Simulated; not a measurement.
# PrSi2Os2, PBE: a self-consistent calculation at fixed positions

Program: an electronic-structure code (development build), plane waves with its own PAW datasets. The cell is strained, with displaced atoms. It was generated, and needn't be a real material.

## Input

Lengths are in Å, energies in eV and positions fractional. Keys for the starting density, mixing and convergence are left out.

```yaml
crystal:
  lattice:
    - [-0.001021, 4.190409, 0.115033]
    - [4.232429, -0.001021, -0.025889]
    - [2.146455, 1.958058, -4.801375]
  atoms:
    - { symbol: Pr, position: [0.006095, 0.018414, 0.99509] }
    - { symbol: Si, position: [0.365316, 0.356848, 0.266956] }
    - { symbol: Si, position: [0.617788, 0.636135, 0.73387] }
    - { symbol: Os, position: [0.744989, 0.252536, 0.499893] }
    - { symbol: Os, position: [0.233693, 0.748047, 0.515393] }
kpoints:
  mp_grid: { grid: [5, 5, 4], shift: [0.0, 0.5, 0.5] }
magnetization:
  spin_polarized: false
scf:
  occupations: { method: fermi_dirac }
  lower_state_search: "off"
hamiltonian:
  pseudopotentials: { kind: paw }
  xc: pbe
basis:
  ecutwfc: 420
```

## Result

- Free energy: -30978.1167 eV per cell, -6195.6233 eV per atom (its zero depends on the PAW datasets)
- Energy extrapolated to zero smearing: -30977.9340 eV per cell
- Valence electrons: 53
- k-points at the start of the run: 50
- Spin: not polarised

Electrons near each atom are the smooth valence density's integral over a sphere (radii in Å: Pr 1.40, Si 1.40, Os 1.40). The spheres may overlap, only waves up to 11 Å⁻¹ are summed, and the values aren't ionic charges.

| Atom | Electrons |
|---|---|
| Pr 1 | 10.44 |
| Si 2 | 4.05 |
| Si 3 | 4.17 |
| Os 4 | 15.14 |
| Os 5 | 15.16 |

Long-wave Fourier components of the smooth valence density, as the integral over the cell of the density times exp(-iG·r), in electrons:

| h k l | d, Å | Re | Im |
|---|---|---|---|
| 0 0 1 | 4.840 | -16.9 | 1.52 |
| 1 0 0 | 3.922 | 5.78 | -0.39 |
| 0 1 1 | 3.896 | 4.13 | -0.67 |
| 0 1 0 | 3.860 | 4.79 | -0.94 |
| 1 0 1 | 3.766 | 5.41 | -0.17 |
| 1 1 1 | 2.976 | -10.5 | -0.82 |
| 1 -1 0 | 2.976 | -10.5 | -0.76 |
| 1 0 -1 | 2.627 | 4.29 | -0.40 |
| 1 -1 -1 | 2.591 | 19.5 | 1.99 |
| 0 1 2 | 2.582 | 6.65 | -0.34 |
| 1 1 0 | 2.571 | 19.2 | 0.31 |
| 0 1 -1 | 2.551 | 6.18 | -0.55 |
| 1 1 2 | 2.501 | 18.4 | -0.84 |
| 1 0 2 | 2.489 | 4.05 | 0.17 |

This state isn't known to be the ground state. Spin polarisation was switched off, and a magnetic state may lie much lower.
